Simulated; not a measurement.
# NiO2H2, a composed functional: a self-consistent calculation at fixed positions

Program: an electronic-structure code (development build), plane waves with its own PAW datasets. The cell is strained, with displaced atoms. It was generated, and needn't be a real material.

## Input

Lengths are in Å, energies in eV and positions fractional. Keys for the starting density, mixing and convergence are left out.

```yaml
crystal:
  lattice:
    - [3.131927, -0.014125, 0.002355]
    - [-1.578196, 2.749304, 0.014565]
    - [0.003468, 0.026776, 4.596946]
  atoms:
    - { symbol: Ni, position: [0.004284, 0.020304, 0.003575], spin: 2.0 }
    - { symbol: O, position: [0.352891, 0.687877, 0.209755], spin: 0.0 }
    - { symbol: O, position: [0.664978, 0.337896, 0.790873], spin: 0.0 }
    - { symbol: H, position: [0.302297, 0.636712, 0.463591], spin: 0.0 }
    - { symbol: H, position: [0.656705, 0.324899, 0.543103], spin: 0.0 }
kpoints:
  mp_grid: { grid: [7, 7, 4], shift: [0, 0, 0] }
magnetization:
  spin_polarized: true
scf:
  occupations: { method: fermi_dirac }
hamiltonian:
  pseudopotentials: { kind: paw }
  xc:
    exchange: pbe
    correlation: pbe
    exx: { coeff: 0.479, omega: 0.104 }
basis:
  ecutwfc: 420
```

## Result

- Free energy: -7003.4888 eV per cell, -1400.6978 eV per atom (its zero depends on the PAW datasets)
- Energy extrapolated to zero smearing: -7003.4888 eV per cell
- Valence electrons: 32
- k-points at the start of the run: 99
- Spin: collinear
- Total spin moment of the cell: about 2.0 μB

Electrons near each atom are the smooth valence density's integral over a sphere (radii in Å: Ni 1.38, O 0.95, H 0.66). The spheres may overlap, only waves up to 11 Å⁻¹ are summed, and the values aren't ionic charges. The spin moments are the program's own, from other spheres that don't overlap.

| Atom | Electrons | Spin moment, μB |
|---|---|---|
| Ni 1 | 17.66 | 1.78 |
| O 2 | 5.79 | 0.06 |
| O 3 | 5.80 | 0.06 |
| H 4 | 0.66 | 0.00 |
| H 5 | 0.71 | 0.00 |

Long-wave Fourier components of the smooth valence density, as its integral over the cell times exp(-iG·r), in electrons:

| h k l | d, Å | Re | Im |
|---|---|---|---|
| 0 0 1 | 4.597 | 16.9 | -0.32 |
| 0 1 0 | 2.742 | 8.46 | -1.39 |
| 1 -1 0 | 2.730 | 8.24 | 1.18 |
| 1 0 0 | 2.709 | 7.75 | -0.13 |
| 0 1 1 | 2.367 | 17.8 | -2.19 |
| 1 -1 -1 | 2.352 | 4.76 | 1.28 |
| 0 1 -1 | 2.343 | 4.77 | -0.65 |
| 1 -1 1 | 2.343 | 17.6 | 1.04 |
| 1 0 1 | 2.341 | 4.99 | -0.18 |
| 1 0 -1 | 2.327 | 17.1 | -0.25 |
| 0 0 2 | 2.298 | 5.81 | -0.52 |
| 0 1 2 | 1.772 | 13.0 | -2.01 |
| 1 -1 -2 | 1.762 | 9.38 | 1.37 |
| 1 0 2 | 1.759 | 9.87 | -0.70 |

This state isn't known to be the ground state.
